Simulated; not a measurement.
# Cu2S8K4Nb2, r2SCAN: a self-consistent calculation at fixed positions

Program: an electronic-structure code (development build), plane waves with its own PAW datasets. The cell matches entry 8103944 of the Crystallography Open Database, at 0.986 times its volume per atom.

## Input

Lengths are in Å, energies in eV and positions fractional. Keys for the starting density, mixing and convergence are left out.

```yaml
crystal:
  lattice:
    - [-5.558664, 0.0, 0.0]
    - [2.779332, 0.0, 11.508474]
    - [2.779332, 6.535038, 0.0]
  atoms:
    - { symbol: Cu, position: [0.625, 0.25, 0.25] }
    - { symbol: Cu, position: [0.375, 0.75, 0.75] }
    - { symbol: S, position: [0.31896, 0.36206, 0.04806] }
    - { symbol: S, position: [0.0431, 0.36206, 0.45194] }
    - { symbol: S, position: [0.40884, 0.13794, 0.45194] }
    - { symbol: S, position: [0.7291, 0.13794, 0.04806] }
    - { symbol: S, position: [0.68104, 0.63794, 0.95194] }
    - { symbol: S, position: [0.9569, 0.63794, 0.54806] }
    - { symbol: S, position: [0.59116, 0.86206, 0.54806] }
    - { symbol: S, position: [0.2709, 0.86206, 0.95194] }
    - { symbol: K, position: [0.30346, 0.60692, 0.25] }
    - { symbol: K, position: [0.94654, 0.89308, 0.25] }
    - { symbol: K, position: [0.69654, 0.39308, 0.75] }
    - { symbol: K, position: [0.05346, 0.10692, 0.75] }
    - { symbol: Nb, position: [0.125, 0.25, 0.25] }
    - { symbol: Nb, position: [0.875, 0.75, 0.75] }
kpoints:
  mp_grid: { grid: [4, 2, 3], shift: [0.5, 0.5, 0.0] }
magnetization:
  spin_polarized: false
scf:
  occupations: { method: fermi_dirac }
  lower_state_search: "off"
hamiltonian:
  pseudopotentials: { kind: paw }
  xc: r2scan
basis:
  ecutwfc: 500
```

## Result

- Free energy: -35825.9939 eV per cell, -2239.1246 eV per atom (its zero depends on the PAW datasets)
- Energy extrapolated to zero smearing: -35825.9939 eV per cell
- Valence electrons: 148
- k-points at the start of the run: 12
- Spin: not polarised

Electrons near each atom are the smooth valence density's integral over a sphere (radii in Å: Cu 1.40, S 1.32, K 1.40, Nb 1.40). The spheres may overlap, only waves up to 11 Å⁻¹ are summed, and the values aren't ionic charges.

| Atom | Electrons |
|---|---|
| Cu 1 | 18.76 |
| Cu 2 | 18.76 |
| S 3 | 5.44 |
| S 4 | 5.44 |
| S 5 | 5.44 |
| S 6 | 5.44 |
| S 7 | 5.44 |
| S 8 | 5.44 |
| S 9 | 5.44 |
| S 10 | 5.44 |
| K 11 | 7.81 |
| K 12 | 7.81 |
| K 13 | 7.81 |
| K 14 | 7.81 |
| Nb 15 | 11.73 |
| Nb 16 | 11.73 |

Long-wave Fourier components of the smooth valence density, as its integral over the cell times exp(-iG·r), in electrons:

| h k l | d, Å | Re | Im |
|---|---|---|---|
| 0 2 0 | 5.754 | -55.8 | 0.00 |
| 0 1 1 | 5.683 | -46.5 | 0.00 |
| 0 1 -1 | 5.683 | 46.5 | 0.00 |
| 1 0 0 | 4.993 | -5.52 | 0.00 |
| 1 0 -1 | 4.993 | -5.52 | 0.00 |
| 1 -1 0 | 4.993 | -5.52 | 0.00 |
| 1 -1 -1 | 4.993 | 5.52 | 0.00 |
| 1 1 0 | 4.256 | 15.6 | 0.00 |
| 1 1 -1 | 4.256 | -15.6 | 0.00 |
| 1 -2 0 | 4.256 | 15.6 | 0.00 |
| 1 -2 -1 | 4.256 | 15.6 | 0.00 |
| 1 2 0 | 3.422 | 9.38 | 0.00 |
| 1 2 -1 | 3.422 | 9.38 | 0.00 |
| 1 -3 0 | 3.422 | 9.38 | 0.00 |

This state isn't known to be the ground state.
